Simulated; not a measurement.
# La2In2S8K2, PBE: a self-consistent calculation at fixed positions

Program: an electronic-structure code (development build), plane waves with its own PAW datasets. The cell is a known structure type with other elements put in, at an estimated volume. It was generated, and needn't be a real material.

## Input

Lengths are in Å, energies in eV and positions fractional. Keys for the starting density, mixing and convergence are left out.

```yaml
crystal:
  lattice:
    - [6.612285, 0.0, 0.0]
    - [0.0, 6.790084, 0.0]
    - [-2.721664, 0.0, 8.380395]
  atoms:
    - { symbol: La, position: [0.22959, 0.13737, 0.55137] }
    - { symbol: La, position: [0.77041, 0.63737, 0.44863] }
    - { symbol: In, position: [0.2207, 0.6024, 0.32269] }
    - { symbol: In, position: [0.7793, 0.1024, 0.67731] }
    - { symbol: S, position: [0.0145, 0.872, 0.2949] }
    - { symbol: S, position: [0.9855, 0.372, 0.7051] }
    - { symbol: S, position: [0.0279, 0.8633, 0.7226] }
    - { symbol: S, position: [0.9721, 0.3633, 0.2774] }
    - { symbol: S, position: [0.5793, 0.101, 0.8377] }
    - { symbol: S, position: [0.4207, 0.601, 0.1623] }
    - { symbol: S, position: [0.5685, 0.0412, 0.4259] }
    - { symbol: S, position: [0.4315, 0.5412, 0.5741] }
    - { symbol: K, position: [0.2665, 0.117, 0.0638] }
    - { symbol: K, position: [0.7335, 0.617, 0.9362] }
kpoints:
  mp_grid: { grid: [3, 3, 2], shift: [0.0, 0.0, 0.5] }
magnetization:
  spin_polarized: false
scf:
  occupations: { method: fermi_dirac }
  lower_state_search: "off"
hamiltonian:
  pseudopotentials: { kind: paw }
  xc: pbe
basis:
  ecutwfc: 420
```

## Result

- Free energy: -34001.3330 eV per cell, -2428.6666 eV per atom (its zero depends on the PAW datasets)
- Energy extrapolated to zero smearing: -34001.1746 eV per cell
- Valence electrons: 114
- k-points at the start of the run: 6
- Spin: not polarised

Electrons near each atom are the smooth valence density's integral over a sphere (radii in Å: La 1.40, In 1.40, S 1.32, K 1.40). The spheres may overlap, only waves up to 11 Å⁻¹ are summed, and the values aren't ionic charges.

| Atom | Electrons |
|---|---|
| La 1 | 8.20 |
| La 2 | 8.20 |
| In 3 | 12.21 |
| In 4 | 12.21 |
| S 5 | 5.44 |
| S 6 | 5.44 |
| S 7 | 5.42 |
| S 8 | 5.42 |
| S 9 | 5.42 |
| S 10 | 5.42 |
| S 11 | 5.43 |
| S 12 | 5.43 |
| K 13 | 7.80 |
| K 14 | 7.80 |

Long-wave Fourier components of the smooth valence density, as its integral over the cell times exp(-iG·r), in electrons:

| h k l | d, Å | Re | Im |
|---|---|---|---|
| 0 0 1 | 8.380 | -22.2 | 0.00 |
| 1 0 0 | 6.289 | 6.49 | 0.00 |
| 1 0 -1 | 5.997 | 15.2 | 0.00 |
| 0 1 1 | 5.276 | 14.4 | 16.2 |
| 0 1 -1 | 5.276 | -14.4 | -16.2 |
| 1 1 0 | 4.614 | -2.31 | 2.34 |
| 1 -1 0 | 4.614 | 2.31 | 2.34 |
| 1 1 -1 | 4.495 | -3.00 | -9.96 |
| 1 -1 -1 | 4.495 | 3.00 | -9.96 |
| 1 0 1 | 4.418 | -24.5 | 0.00 |
| 0 0 2 | 4.190 | -6.08 | 0.00 |
| 1 0 -2 | 4.124 | -9.13 | 0.00 |
| 1 1 1 | 3.703 | -4.34 | -7.12 |
| 1 -1 1 | 3.703 | 4.34 | -7.12 |

This state isn't known to be the ground state.
